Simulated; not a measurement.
# P2Rb6, PBE: a self-consistent calculation at fixed positions

Program: an electronic-structure code (development build), plane waves with its own PAW datasets. The cell is a known structure type with other elements put in, then strained and with its atoms displaced. It was generated, and needn't be a real material.

## Input

Lengths are in Å, energies in eV and positions fractional. Keys for the starting density, mixing and convergence are left out.

```yaml
crystal:
  lattice:
    - [2.986504, 5.196997, 0.002765]
    - [-3.00309, 5.206573, 0.003063]
    - [-0.000526, 0.005943, 10.574152]
  atoms:
    - { symbol: P, position: [0.304896, 0.381291, 0.246102] }
    - { symbol: P, position: [0.670471, 0.615999, 0.732402] }
    - { symbol: Rb, position: [0.312813, 0.33213, 0.591494] }
    - { symbol: Rb, position: [0.684867, 0.729293, 0.120877] }
    - { symbol: Rb, position: [0.337453, 0.356716, 0.904844] }
    - { symbol: Rb, position: [0.693075, 0.674462, 0.452597] }
    - { symbol: Rb, position: [0.015164, 0.042961, 0.241182] }
    - { symbol: Rb, position: [0.014364, 0.011871, 0.717316] }
kpoints:
  mp_grid: { grid: [4, 4, 2], shift: [0.5, 0.5, 0.5] }
magnetization:
  spin_polarized: false
scf:
  occupations: { method: fermi_dirac }
  lower_state_search: "off"
hamiltonian:
  pseudopotentials: { kind: paw }
  xc: pbe
basis:
  ecutwfc: 420
```

## Result

- Free energy: -21116.0531 eV per cell, -2639.5066 eV per atom (its zero depends on the PAW datasets)
- Energy extrapolated to zero smearing: -21116.0423 eV per cell
- Valence electrons: 64
- k-points at the start of the run: 16
- Spin: not polarised

Electrons near each atom are the smooth valence density's integral over a sphere (radii in Å: P 1.39, Rb 1.40). The spheres may overlap, only waves up to 11 Å⁻¹ are summed, and the values aren't ionic charges.

| Atom | Electrons |
|---|---|
| P 1 | 4.16 |
| P 2 | 4.22 |
| Rb 3 | 7.48 |
| Rb 4 | 7.47 |
| Rb 5 | 7.46 |
| Rb 6 | 7.50 |
| Rb 7 | 7.48 |
| Rb 8 | 7.49 |

Long-wave Fourier components of the smooth valence density, as its integral over the cell times exp(-iG·r), in electrons:

| h k l | d, Å | Re | Im |
|---|---|---|---|
| 0 0 1 | 10.574 | -3.66 | 0.82 |
| 0 0 2 | 5.287 | -9.90 | -7.26 |
| 1 1 0 | 5.202 | -6.30 | -0.53 |
| 0 1 0 | 5.198 | -4.32 | -0.77 |
| 1 0 0 | 5.184 | -1.15 | -0.93 |
| 1 1 1 | 4.670 | -3.10 | 5.72 |
| 0 1 1 | 4.666 | 6.23 | -3.05 |
| 1 1 -1 | 4.665 | 4.48 | 0.90 |
| 0 1 -1 | 4.664 | -4.63 | 1.76 |
| 1 0 1 | 4.655 | 3.92 | -2.76 |
| 1 0 -1 | 4.654 | -6.21 | 0.06 |
| 1 1 2 | 3.710 | -15.4 | 4.16 |
| 0 1 2 | 3.708 | -8.00 | -0.90 |
| 1 1 -2 | 3.706 | -10.8 | 1.55 |

This state isn't known to be the ground state.
